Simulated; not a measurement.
# S2CrNa, r2SCAN +U: a self-consistent calculation at fixed positions

Program: an electronic-structure code (development build), plane waves with its own PAW datasets. The cell is a known structure type with other elements put in, then strained and with its atoms displaced. It was generated, and needn't be a real material.

## Input

Lengths are in Å, energies in eV and positions fractional. Keys for the starting density, mixing and convergence are left out.

```yaml
crystal:
  lattice:
    - [0.024781, 3.580855, -0.10552]
    - [2.959603, -1.768964, 0.118875]
    - [-1.125301, 1.988488, -6.622952]
  atoms:
    - { symbol: S, position: [0.808976, 0.772285, 0.188329] }
    - { symbol: S, position: [0.226399, 0.232789, 0.819067] }
    - { symbol: Cr, position: [0.520993, 0.933823, 0.98263] }
    - { symbol: Na, position: [0.028022, 0.497731, 0.503056] }
kpoints:
  mp_grid: { grid: [6, 6, 3], shift: [0.0, 0.0, 0.0] }
magnetization:
  spin_polarized: true
scf:
  occupations: { method: fermi_dirac }
hamiltonian:
  pseudopotentials: { kind: paw }
  xc: r2scan
  hubbard:
    projectors: all-electron-ortho-atomic
    sites: [{ species: Cr, l: d, u_eff: 6.79 }]
basis:
  ecutwfc: 500
```

## Result

- Free energy: -6683.5218 eV per cell, -1670.8804 eV per atom (its zero depends on the PAW datasets)
- Energy extrapolated to zero smearing: -6683.5213 eV per cell
- Valence electrons: 35
- k-points at the start of the run: 56
- Spin: collinear
- Total spin moment of the cell: about 3.0 μB

Electrons near each atom are the smooth valence density's integral over a sphere (radii in Å: S 1.32, Cr 1.40, Na 1.40). The spheres may overlap, only waves up to 11 Å⁻¹ are summed, and the values aren't ionic charges. The spin moments are the program's own, from other spheres that don't overlap.

| Atom | Electrons | Spin moment, μB |
|---|---|---|
| S 1 | 5.50 | -0.23 |
| S 2 | 5.69 | -0.18 |
| Cr 3 | 13.65 | 2.98 |
| Na 4 | 8.30 | -0.01 |

Eigenvalues of the Hubbard occupation matrices (spin up; spin down):

- Cr 3 3d: 0.55 0.58 0.99 0.99 0.99; 0.04 0.05 0.05 0.19 0.21

Long-wave Fourier components of the smooth valence density, as the integral over the cell of the density times exp(-iG·r), in electrons:

| h k l | d, Å | Re | Im |
|---|---|---|---|
| 0 0 1 | 6.534 | 8.41 | 1.40 |
| 0 0 2 | 3.267 | 12.2 | 2.05 |
| 1 -1 1 | 3.040 | -0.47 | 2.44 |
| 1 0 0 | 3.034 | -1.37 | -0.12 |
| 1 0 1 | 2.968 | -10.6 | 0.79 |
| 0 1 0 | 2.917 | 2.46 | 3.56 |
| 0 1 -1 | 2.878 | 10.9 | 2.94 |
| 1 -1 0 | 2.845 | -9.25 | 5.49 |
| 1 -1 2 | 2.676 | -17.7 | 4.72 |
| 1 0 -1 | 2.577 | -17.4 | 3.25 |
| 0 1 1 | 2.490 | 16.6 | 3.96 |
| 1 0 2 | 2.460 | -0.30 | -2.28 |
| 0 1 -2 | 2.421 | -0.90 | 1.22 |
| 1 -1 -1 | 2.320 | 1.26 | 3.60 |

This state isn't known to be the ground state.
